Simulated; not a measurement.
# Rh4P4Ni2Eu, PBE: a self-consistent calculation at fixed positions

Program: an electronic-structure code (development build), plane waves with its own PAW datasets. The cell is a stack of two films. It was generated, and needn't be a real material.

## Input

Lengths are in Å, energies in eV and positions fractional. Keys for the starting density, mixing and convergence are left out.

```yaml
crystal:
  lattice:
    - [3.853963, 0.00506, -0.009974]
    - [-1.934465, -5.712713, 0.008022]
    - [-0.019857, -0.004085, 7.673216]
  atoms:
    - { symbol: Rh, position: [0.033053, 0.165938, 0.057303] }
    - { symbol: Rh, position: [0.325393, 0.728759, 0.301213] }
    - { symbol: Rh, position: [0.667367, 0.432319, 0.172637] }
    - { symbol: Rh, position: [0.963733, 0.002586, 0.416822] }
    - { symbol: P, position: [0.85614, 0.80348, 0.118094] }
    - { symbol: P, position: [0.11999, 0.343269, 0.346278] }
    - { symbol: P, position: [0.891649, 0.452899, 0.899634] }
    - { symbol: P, position: [0.543815, 0.728966, 0.582774] }
    - { symbol: Ni, position: [0.502763, 0.660538, 0.848058] }
    - { symbol: Ni, position: [0.933223, 0.509345, 0.642318] }
    - { symbol: Eu, position: [0.207964, 0.091591, 0.739426] }
kpoints:
  mp_grid: { grid: [5, 3, 3], shift: [0.5, 0.0, 0.0] }
magnetization:
  spin_polarized: false
scf:
  occupations: { method: fermi_dirac }
  lower_state_search: "off"
hamiltonian:
  pseudopotentials: { kind: paw }
  xc: pbe
basis:
  ecutwfc: 420
```

## Result

- Free energy: -49077.6074 eV per cell, -4461.6007 eV per atom (its zero depends on the PAW datasets)
- Energy extrapolated to zero smearing: -49077.1494 eV per cell
- Valence electrons: 141
- k-points at the start of the run: 23
- Spin: not polarised

Electrons near each atom are the smooth valence density's integral over a sphere (radii in Å: Rh 1.40, P 1.39, Ni 1.38, Eu 1.40). The spheres may overlap, only waves up to 11 Å⁻¹ are summed, and the values aren't ionic charges.

| Atom | Electrons |
|---|---|
| Rh 1 | 16.77 |
| Rh 2 | 16.71 |
| Rh 3 | 16.85 |
| Rh 4 | 16.83 |
| P 5 | 5.47 |
| P 6 | 5.66 |
| P 7 | 5.45 |
| P 8 | 5.22 |
| Ni 9 | 18.09 |
| Ni 10 | 18.06 |
| Eu 11 | 14.90 |

Long-wave Fourier components of the smooth valence density, as its integral over the cell times exp(-iG·r), in electrons:

| h k l | d, Å | Re | Im |
|---|---|---|---|
| 0 0 1 | 7.673 | 2.08 | -1.38 |
| 0 1 0 | 5.710 | -11.5 | 5.82 |
| 0 1 1 | 4.583 | -8.98 | -16.3 |
| 0 1 -1 | 4.579 | -4.52 | -3.85 |
| 0 0 2 | 3.837 | -19.6 | -2.20 |
| 1 -1 0 | 3.655 | 16.0 | 7.97 |
| 1 0 0 | 3.649 | 16.8 | -2.06 |
| 1 -1 -1 | 3.306 | 8.28 | 3.92 |
| 1 0 -1 | 3.301 | -17.3 | 3.66 |
| 1 -1 1 | 3.293 | 15.4 | 7.20 |
| 1 0 1 | 3.289 | -9.76 | 2.78 |
| 0 1 2 | 3.186 | -8.20 | 4.85 |
| 0 1 -2 | 3.183 | 35.9 | -26.6 |
| 0 2 0 | 2.855 | 11.3 | -23.5 |

This state isn't known to be the ground state.
